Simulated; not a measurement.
# Os7Sc6, PBE: a self-consistent calculation at fixed positions

Program: an electronic-structure code (development build), plane waves with its own PAW datasets. The cell is a known structure type with other elements put in, then strained and with its atoms displaced. It was generated, and needn't be a real material.

## Input

Lengths are in Å, energies in eV and positions fractional. Keys for the starting density, mixing and convergence are left out.

```yaml
crystal:
  lattice:
    - [2.61873, 4.60982, 0.128013]
    - [-2.540956, 4.564918, 0.092532]
    - [0.037695, -2.829939, 9.644415]
  atoms:
    - { symbol: Os, position: [0.100405, 0.11193, 0.741192] }
    - { symbol: Os, position: [0.553774, 0.109804, 0.771497] }
    - { symbol: Os, position: [0.114192, 0.592177, 0.766933] }
    - { symbol: Os, position: [0.385297, 0.923978, 0.229048] }
    - { symbol: Os, position: [0.878165, 0.933054, 0.211564] }
    - { symbol: Os, position: [0.89279, 0.454434, 0.22772] }
    - { symbol: Sc, position: [0.178496, 0.124348, 0.500245] }
    - { symbol: Sc, position: [0.840319, 0.84769, 0.522735] }
    - { symbol: Os, position: [0.999998, 0.943282, 0.981885] }
    - { symbol: Sc, position: [0.460474, 0.454703, 0.353958] }
    - { symbol: Sc, position: [0.543021, 0.550462, 0.650322] }
    - { symbol: Sc, position: [0.369167, 0.334124, 0.029098] }
    - { symbol: Sc, position: [0.643229, 0.651806, 0.939704] }
kpoints:
  mp_grid: { grid: [4, 4, 2], shift: [0.0, 0.0, 0.0] }
magnetization:
  spin_polarized: false
scf:
  occupations: { method: fermi_dirac }
  lower_state_search: "off"
hamiltonian:
  pseudopotentials: { kind: paw }
  xc: pbe
basis:
  ecutwfc: 420
```

## Result

- Free energy: -92508.7561 eV per cell, -7116.0582 eV per atom (its zero depends on the PAW datasets)
- Energy extrapolated to zero smearing: -92508.5583 eV per cell
- Valence electrons: 178
- k-points at the start of the run: 20
- Spin: not polarised

Electrons near each atom are the smooth valence density's integral over a sphere (radii in Å: Os 1.40, Sc 1.40). The spheres may overlap, only waves up to 11 Å⁻¹ are summed, and the values aren't ionic charges.

| Atom | Electrons |
|---|---|
| Os 1 | 15.22 |
| Os 2 | 15.28 |
| Os 3 | 15.30 |
| Os 4 | 14.93 |
| Os 5 | 15.01 |
| Os 6 | 14.91 |
| Sc 7 | 9.76 |
| Sc 8 | 9.68 |
| Os 9 | 14.98 |
| Sc 10 | 9.73 |
| Sc 11 | 9.93 |
| Sc 12 | 9.63 |
| Sc 13 | 9.60 |

Long-wave Fourier components of the smooth valence density, as its integral over the cell times exp(-iG·r), in electrons:

| h k l | d, Å | Re | Im |
|---|---|---|---|
| 0 0 1 | 9.709 | 12.3 | 5.78 |
| 0 0 2 | 4.854 | -34.6 | -4.75 |
| 1 0 0 | 4.498 | 10.2 | -3.09 |
| 1 1 -1 | 4.495 | 13.0 | 7.68 |
| 1 1 0 | 4.432 | 1.39 | 3.96 |
| 0 1 0 | 4.420 | 16.1 | 3.23 |
| 1 0 -1 | 4.282 | -6.46 | 2.88 |
| 0 1 -1 | 4.254 | -2.90 | 4.58 |
| 1 0 1 | 3.906 | 14.4 | 2.30 |
| 0 1 1 | 3.826 | 9.55 | 3.20 |
| 1 1 -2 | 3.799 | 15.4 | 4.69 |
| 1 1 1 | 3.688 | -7.11 | 7.88 |
| 0 1 -2 | 3.523 | 0.42 | 9.83 |
| 1 0 -2 | 3.517 | -2.92 | 7.76 |

This state isn't known to be the ground state.
